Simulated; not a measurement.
# C4N4S4Ce2, LDA: a self-consistent calculation at fixed positions

Program: an electronic-structure code (development build), plane waves with its own PAW datasets. The cell is a known structure type with other elements put in, then strained and with its atoms displaced. It was generated, and needn't be a real material.

## Input

Lengths are in Å, energies in eV and positions fractional. Keys for the starting density, mixing and convergence are left out.

```yaml
crystal:
  lattice:
    - [5.148464, 3.46435, 0.009557]
    - [5.11664, -3.417168, -0.004776]
    - [0.360059, -0.016086, -8.586514]
  atoms:
    - { symbol: C, position: [0.529427, 0.236158, 0.40263] }
    - { symbol: C, position: [0.771325, 0.467398, 0.099078] }
    - { symbol: C, position: [0.479486, 0.748634, 0.605701] }
    - { symbol: C, position: [0.247763, 0.518943, 0.896988] }
    - { symbol: "N", position: [0.729914, 0.167773, 0.439378] }
    - { symbol: "N", position: [0.854219, 0.273419, 0.047841] }
    - { symbol: "N", position: [0.281021, 0.830634, 0.542404] }
    - { symbol: "N", position: [0.173306, 0.719476, 0.946602] }
    - { symbol: S, position: [0.161583, 0.239146, 0.321916] }
    - { symbol: S, position: [0.725952, 0.863408, 0.165334] }
    - { symbol: S, position: [0.868789, 0.745036, 0.669303] }
    - { symbol: S, position: [0.257228, 0.14897, 0.83209] }
    - { symbol: Ce, position: [0.091437, 0.901693, 0.25126] }
    - { symbol: Ce, position: [0.909942, 0.091992, 0.746142] }
kpoints:
  mp_grid: { grid: [3, 3, 2], shift: [0.0, 0.0, 0.5] }
magnetization:
  spin_polarized: false
scf:
  occupations: { method: fermi_dirac, width: 0.0408 }
  lower_state_search: "off"
hamiltonian:
  pseudopotentials: { kind: paw }
  xc: lda
basis:
  ecutwfc: 420
```

## Result

- Free energy: -18732.0175 eV per cell, -1338.0012 eV per atom (its zero depends on the PAW datasets)
- Energy extrapolated to zero smearing: -18731.9898 eV per cell
- Valence electrons: 84
- k-points at the start of the run: 9
- Spin: not polarised

Electrons near each atom are the smooth valence density's integral over a sphere (radii in Å: C 1.06, N 1.02, S 1.32, Ce 1.40). The spheres may overlap, only waves up to 11 Å⁻¹ are summed, and the values aren't ionic charges.

| Atom | Electrons |
|---|---|
| C 1 | 4.26 |
| C 2 | 4.25 |
| C 3 | 4.00 |
| C 4 | 4.15 |
| N 5 | 5.20 |
| N 6 | 5.20 |
| N 7 | 5.04 |
| N 8 | 5.13 |
| S 9 | 5.20 |
| S 10 | 5.09 |
| S 11 | 5.22 |
| S 12 | 5.13 |
| Ce 13 | 9.41 |
| Ce 14 | 9.45 |

Long-wave Fourier components of the smooth valence density, as its integral over the cell times exp(-iG·r), in electrons:

| h k l | d, Å | Re | Im |
|---|---|---|---|
| 0 0 1 | 8.587 | 0.10 | -0.22 |
| 1 0 0 | 5.739 | 17.0 | -0.85 |
| 0 1 0 | 5.690 | 17.3 | -0.16 |
| 1 1 0 | 5.128 | 16.0 | -0.18 |
| 1 0 1 | 4.816 | 10.2 | 0.14 |
| 0 1 1 | 4.802 | -10.6 | -1.59 |
| 1 0 -1 | 4.729 | 5.57 | -0.75 |
| 0 1 -1 | 4.686 | -5.34 | 0.42 |
| 1 1 1 | 4.485 | -1.62 | -0.31 |
| 1 1 -1 | 4.324 | -0.77 | -0.84 |
| 0 0 2 | 4.293 | -6.11 | 0.35 |
| 0 1 2 | 3.471 | 1.85 | 0.45 |
| 1 0 2 | 3.471 | 2.54 | -0.59 |
| 1 -1 0 | 3.441 | -1.22 | 0.76 |

This state isn't known to be the ground state.
